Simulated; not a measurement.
# CdSn, a composed functional: a self-consistent calculation at fixed positions

Program: an electronic-structure code (development build), plane waves with its own PAW datasets. The cell is a known structure type with other elements put in, at an estimated volume. It was generated, and needn't be a real material.

## Input

Lengths are in Å, energies in eV and positions fractional. Keys for the starting density, mixing and convergence are left out.

```yaml
crystal:
  lattice:
    - [3.561534, 0.0, 0.0]
    - [0.0, 3.561534, 0.0]
    - [0.0, 0.0, 3.561534]
  atoms:
    - { symbol: Cd, position: [0.0, 0.0, 0.0] }
    - { symbol: Sn, position: [0.5, 0.5, 0.5] }
kpoints:
  mp_grid: { grid: [5, 5, 5], shift: [0.0, 0.0, 0.0] }
magnetization:
  spin_polarized: false
scf:
  occupations: { method: fermi_dirac }
  lower_state_search: "off"
hamiltonian:
  pseudopotentials: { kind: paw }
  xc: { exchange: { slater: 0.46, rpw86: 0.54 }, correlation: pbesol }
basis:
  ecutwfc: 420
```

## Result

- Free energy: -14168.3188 eV per cell, -7084.1594 eV per atom (its zero depends on the PAW datasets)
- Energy extrapolated to zero smearing: -14168.2790 eV per cell
- Valence electrons: 34
- k-points at the start of the run: 10
- Spin: not polarised

Electrons near each atom are the smooth valence density's integral over a sphere (radii in Å: Cd 1.40, Sn 1.40). The spheres may overlap, only waves up to 11 Å⁻¹ are summed, and the values aren't ionic charges.

| Atom | Electrons |
|---|---|
| Cd 1 | 18.79 |
| Sn 2 | 12.22 |

Long-wave Fourier components of the smooth valence density, as its integral over the cell times exp(-iG·r), in electrons:

| h k l | d, Å | Re | Im |
|---|---|---|---|
| 0 0 1 | 3.562 | 5.60 | 0.00 |
| 0 1 0 | 3.562 | 5.60 | 0.00 |
| 1 0 0 | 3.562 | 5.60 | 0.00 |
| 0 1 1 | 2.518 | 18.6 | 0.00 |
| 0 1 -1 | 2.518 | 18.6 | 0.00 |
| 1 0 1 | 2.518 | 18.6 | 0.00 |
| 1 0 -1 | 2.518 | 18.6 | 0.00 |
| 1 1 0 | 2.518 | 18.6 | 0.00 |
| 1 -1 0 | 2.518 | 18.6 | 0.00 |
| 1 1 1 | 2.056 | 4.12 | 0.00 |
| 1 1 -1 | 2.056 | 4.12 | 0.00 |
| 1 -1 1 | 2.056 | 4.12 | 0.00 |
| 1 -1 -1 | 2.056 | 4.12 | 0.00 |
| 0 0 2 | 1.781 | 12.3 | 0.00 |

This state isn't known to be the ground state.
